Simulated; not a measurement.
# HoFe5, a composed functional: a self-consistent calculation at fixed positions

Program: an electronic-structure code (development build), plane waves with its own PAW datasets. The cell is a known structure type with other elements put in, then strained and with its atoms displaced. It was generated, and needn't be a real material.

## Input

Lengths are in Å, energies in eV and positions fractional. Keys for the starting density, mixing and convergence are left out.

```yaml
crystal:
  lattice:
    - [4.946105, -0.02431, 0.059291]
    - [-2.494106, 4.057813, -0.011598]
    - [0.046987, 0.016515, 3.887117]
  atoms:
    - { symbol: Ho, position: [0.026134, 0.019061, 0.961753] }
    - { symbol: Fe, position: [0.328918, 0.665822, 0.004469] }
    - { symbol: Fe, position: [0.650783, 0.35459, 0.007458] }
    - { symbol: Fe, position: [0.527573, 0.030675, 0.496971] }
    - { symbol: Fe, position: [0.517266, 0.505473, 0.47082] }
    - { symbol: Fe, position: [0.013483, 0.53001, 0.495136] }
kpoints:
  mp_grid: { grid: [4, 5, 5], shift: [0.5, 0.0, 0.5] }
magnetization:
  spin_polarized: false
scf:
  occupations: { method: fermi_dirac, width: 0.0106 }
  lower_state_search: "off"
hamiltonian:
  pseudopotentials: { kind: paw }
  xc:
    exchange: { pbe: { weight: 1.0, kappa: 0.811, mu: 0.1793 } }
    correlation: pbe
basis:
  ecutwfc: 420
```

## Result

- Free energy: -33593.0613 eV per cell, -5598.8435 eV per atom (its zero depends on the PAW datasets)
- Energy extrapolated to zero smearing: -33593.0546 eV per cell
- Valence electrons: 101
- k-points at the start of the run: 50
- Spin: not polarised

Electrons near each atom are the smooth valence density's integral over a sphere (radii in Å: Ho 1.40, Fe 1.40). The spheres may overlap, only waves up to 11 Å⁻¹ are summed, and the values aren't ionic charges.

| Atom | Electrons |
|---|---|
| Ho 1 | 19.21 |
| Fe 2 | 16.15 |
| Fe 3 | 16.34 |
| Fe 4 | 16.26 |
| Fe 5 | 16.34 |
| Fe 6 | 16.19 |

Long-wave Fourier components of the smooth valence density, as its integral over the cell times exp(-iG·r), in electrons:

| h k l | d, Å | Re | Im |
|---|---|---|---|
| 1 -1 0 | 4.239 | -7.63 | -4.78 |
| 1 0 0 | 4.200 | -11.0 | -0.98 |
| 0 1 0 | 4.045 | -11.8 | -0.60 |
| 0 0 1 | 3.886 | 2.63 | -0.21 |
| 1 0 1 | 2.889 | 12.5 | 0.42 |
| 1 -1 1 | 2.888 | 14.9 | 2.45 |
| 1 -1 -1 | 2.842 | 15.2 | -1.47 |
| 1 0 -1 | 2.817 | 10.5 | -10.3 |
| 0 1 1 | 2.815 | 11.3 | 4.66 |
| 0 1 -1 | 2.790 | 10.6 | -6.66 |
| 2 -1 0 | 2.472 | 20.9 | 1.53 |
| 1 -2 0 | 2.378 | 20.1 | 5.65 |
| 1 1 0 | 2.357 | 21.2 | 1.60 |
| 2 -2 0 | 2.119 | 24.6 | -3.04 |

This state isn't known to be the ground state.
